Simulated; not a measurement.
# Tl4, r2SCAN: a self-consistent calculation at fixed positions

Program: an electronic-structure code (development build), plane waves with its own PAW datasets. The cell is disordered. It was generated, and needn't be a real material.

## Input

Lengths are in Å, energies in eV and positions fractional. Keys for the starting density, mixing and convergence are left out.

```yaml
crystal:
  lattice:
    - [4.340462, -0.28968, 0.24705]
    - [0.336321, 4.170183, 0.299411]
    - [-0.577589, -0.840255, 4.450689]
  atoms:
    - { symbol: Tl, position: [0.635672, 0.712653, 0.621875] }
    - { symbol: Tl, position: [0.002266, 0.668931, 0.137382] }
    - { symbol: Tl, position: [0.553959, 0.183454, 0.099351] }
    - { symbol: Tl, position: [0.089053, 0.220383, 0.644178] }
kpoints:
  mp_grid: { grid: [4, 4, 4], shift: [0.5, 0.5, 0.5] }
magnetization:
  spin_polarized: false
scf:
  occupations: { method: fermi_dirac }
  lower_state_search: "off"
hamiltonian:
  pseudopotentials: { kind: paw }
  xc: r2scan
basis:
  ecutwfc: 500
```

## Result

- Free energy: -45830.7935 eV per cell, -11457.6984 eV per atom (its zero depends on the PAW datasets)
- Energy extrapolated to zero smearing: -45830.7731 eV per cell
- Valence electrons: 52
- k-points at the start of the run: 32
- Spin: not polarised

Electrons near each atom are the smooth valence density's integral over a sphere (radii in Å: Tl 1.40). The spheres may overlap, only waves up to 11 Å⁻¹ are summed, and the values aren't ionic charges.

| Atom | Electrons |
|---|---|
| Tl 1 | 11.61 |
| Tl 2 | 11.61 |
| Tl 3 | 11.57 |
| Tl 4 | 11.56 |

Long-wave Fourier components of the smooth valence density, as its integral over the cell times exp(-iG·r), in electrons:

| h k l | d, Å | Re | Im |
|---|---|---|---|
| 0 0 1 | 4.524 | 1.17 | 1.29 |
| 1 0 0 | 4.349 | 2.30 | 5.04 |
| 0 1 0 | 4.162 | -1.17 | -0.46 |
| 0 1 -1 | 3.269 | -1.23 | -2.92 |
| 1 0 -1 | 3.228 | -1.81 | 0.33 |
| 1 0 1 | 3.050 | -0.59 | 0.34 |
| 1 1 0 | 3.023 | -10.4 | 0.91 |
| 1 -1 0 | 2.991 | 2.60 | -2.71 |
| 0 1 1 | 2.891 | 1.95 | -1.00 |
| 1 1 -1 | 2.678 | -13.8 | 17.1 |
| 1 -1 1 | 2.554 | -22.3 | -0.07 |
| 1 -1 -1 | 2.441 | 0.24 | -20.6 |
| 1 1 1 | 2.376 | 14.4 | 11.5 |
| 0 0 2 | 2.262 | -0.18 | -18.4 |

This state isn't known to be the ground state.
